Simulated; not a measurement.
# SnNa2Cl6, r2SCAN: a self-consistent calculation at fixed positions

Program: an electronic-structure code (development build), plane waves with its own PAW datasets. The cell is a known structure type with other elements put in, at an estimated volume. It was generated, and needn't be a real material.

## Input

Lengths are in Å, energies in eV and positions fractional. Keys for the starting density, mixing and convergence are left out.

```yaml
crystal:
  lattice:
    - [0.0, 4.80095, 4.80095]
    - [4.80095, 0.0, 4.80095]
    - [4.80095, 4.80095, 0.0]
  atoms:
    - { symbol: Sn, position: [0.0, 0.0, 0.0] }
    - { symbol: Na, position: [0.25, 0.25, 0.25] }
    - { symbol: Na, position: [0.75, 0.75, 0.75] }
    - { symbol: Cl, position: [0.755, 0.245, 0.245] }
    - { symbol: Cl, position: [0.245, 0.755, 0.245] }
    - { symbol: Cl, position: [0.245, 0.755, 0.755] }
    - { symbol: Cl, position: [0.755, 0.245, 0.755] }
    - { symbol: Cl, position: [0.245, 0.245, 0.755] }
    - { symbol: Cl, position: [0.755, 0.755, 0.245] }
kpoints:
  mp_grid: { grid: [3, 3, 3], shift: [0.0, 0.0, 0.0] }
magnetization:
  spin_polarized: false
scf:
  occupations: { method: cold, width: 0.0251 }
  lower_state_search: "off"
hamiltonian:
  pseudopotentials: { kind: paw }
  xc: r2scan
basis:
  ecutwfc: 500
```

## Result

- Free energy: -15530.1808 eV per cell, -1725.5756 eV per atom (its zero depends on the PAW datasets)
- Energy extrapolated to zero smearing: -15530.1808 eV per cell
- Valence electrons: 74
- k-points at the start of the run: 4
- Spin: not polarised

Electrons near each atom are the smooth valence density's integral over a sphere (radii in Å: Sn 1.40, Na 1.40, Cl 1.28). The spheres may overlap, only waves up to 11 Å⁻¹ are summed, and the values aren't ionic charges.

| Atom | Electrons |
|---|---|
| Sn 1 | 12.56 |
| Na 2 | 8.05 |
| Na 3 | 8.05 |
| Cl 4 | 6.29 |
| Cl 5 | 6.29 |
| Cl 6 | 6.29 |
| Cl 7 | 6.29 |
| Cl 8 | 6.29 |
| Cl 9 | 6.29 |

Long-wave Fourier components of the smooth valence density, as its integral over the cell times exp(-iG·r), in electrons:

| h k l | d, Å | Re | Im |
|---|---|---|---|
| 0 0 1 | 5.544 | 12.5 | 0.00 |
| 0 1 0 | 5.544 | 12.5 | 0.00 |
| 1 0 0 | 5.544 | 12.5 | 0.00 |
| 1 1 1 | 5.544 | 12.5 | 0.00 |
| 0 1 1 | 4.801 | 6.35 | 0.00 |
| 1 0 1 | 4.801 | 6.35 | 0.00 |
| 1 1 0 | 4.801 | 6.35 | 0.00 |
| 1 1 2 | 3.395 | 14.3 | 0.00 |
| 1 -1 0 | 3.395 | 14.3 | 0.00 |
| 0 1 -1 | 3.395 | 14.3 | 0.00 |
| 1 0 -1 | 3.395 | 14.3 | 0.00 |
| 1 2 1 | 3.395 | 14.3 | 0.00 |
| 2 1 1 | 3.395 | 14.3 | 0.00 |
| 0 1 2 | 2.895 | 7.60 | 0.00 |

This state isn't known to be the ground state.
